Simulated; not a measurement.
# PdF6As, r2SCAN with spin-orbit coupling: a self-consistent calculation at fixed positions

Program: an electronic-structure code (development build), plane waves with its own PAW datasets. The cell is a known structure type with other elements put in, at an estimated volume. It was generated, and needn't be a real material.

## Input

Lengths are in Å, energies in eV and positions fractional. Keys for the starting density, mixing and convergence are left out.

```yaml
crystal:
  lattice:
    - [3.462343, 1.998989, 2.272681]
    - [-3.462343, 1.998989, 2.272681]
    - [0.0, -3.997968, 2.272681]
  atoms:
    - { symbol: Pd, position: [0.0, 0.0, 0.0] }
    - { symbol: F, position: [0.2369, 0.3236, 0.9315] }
    - { symbol: F, position: [0.9315, 0.2369, 0.3236] }
    - { symbol: F, position: [0.3236, 0.9315, 0.2369] }
    - { symbol: F, position: [0.7631, 0.6764, 0.0685] }
    - { symbol: F, position: [0.0685, 0.7631, 0.6764] }
    - { symbol: F, position: [0.6764, 0.0685, 0.7631] }
    - { symbol: As, position: [0.5, 0.5001, 0.5] }
kpoints:
  mp_grid: { grid: [4, 4, 4], shift: [0.5, 0.5, 0.5] }
magnetization:
  noncollinear: true
  spin_orbit: true
scf:
  occupations: { method: fermi_dirac }
hamiltonian:
  pseudopotentials: { kind: paw_fr }
  xc: r2scan
basis:
  ecutwfc: 500
```

## Result

- Free energy: -16689.7765 eV per cell, -2086.2221 eV per atom (its zero depends on the PAW datasets)
- Energy extrapolated to zero smearing: -16689.7119 eV per cell
- Valence electrons: 75
- k-points at the start of the run: 32
- Spin: spinor wavefunctions, with every site's spin moment under 0.01 μB

Electrons near each atom are the smooth valence density's integral over a sphere (radii in Å: Pd 1.40, F 0.96, As 1.40). The spheres may overlap, only waves up to 11 Å⁻¹ are summed, and the values aren't ionic charges.

| Atom | Electrons |
|---|---|
| Pd 1 | 19.36 |
| F 2 | 6.76 |
| F 3 | 6.76 |
| F 4 | 6.76 |
| F 5 | 6.76 |
| F 6 | 6.76 |
| F 7 | 6.76 |
| As 8 | 13.00 |

Long-wave Fourier components of the smooth valence density, as its integral over the cell times exp(-iG·r), in electrons:

| h k l | d, Å | Re | Im |
|---|---|---|---|
| 0 1 0 | 4.503 | 9.24 | 0.01 |
| 1 0 0 | 4.503 | 9.24 | 0.00 |
| 0 0 1 | 4.503 | 9.24 | 0.00 |
| 1 0 -1 | 3.462 | 19.9 | 0.00 |
| 0 1 -1 | 3.462 | 19.9 | -0.01 |
| 1 -1 0 | 3.462 | 19.9 | 0.01 |
| 1 1 0 | 2.964 | 15.8 | -0.01 |
| 0 1 1 | 2.964 | 15.8 | -0.01 |
| 1 0 1 | 2.964 | 15.8 | 0.00 |
| 1 1 -1 | 2.745 | 10.2 | 0.01 |
| 1 -1 1 | 2.745 | 10.2 | -0.01 |
| 1 -1 -1 | 2.745 | 10.2 | -0.01 |
| 1 1 1 | 2.273 | -26.3 | 0.01 |
| 0 2 0 | 2.252 | 8.27 | -0.01 |

A later search on this cell and these settings reached a state 12 meV per atom lower, so the state above isn't the ground state.
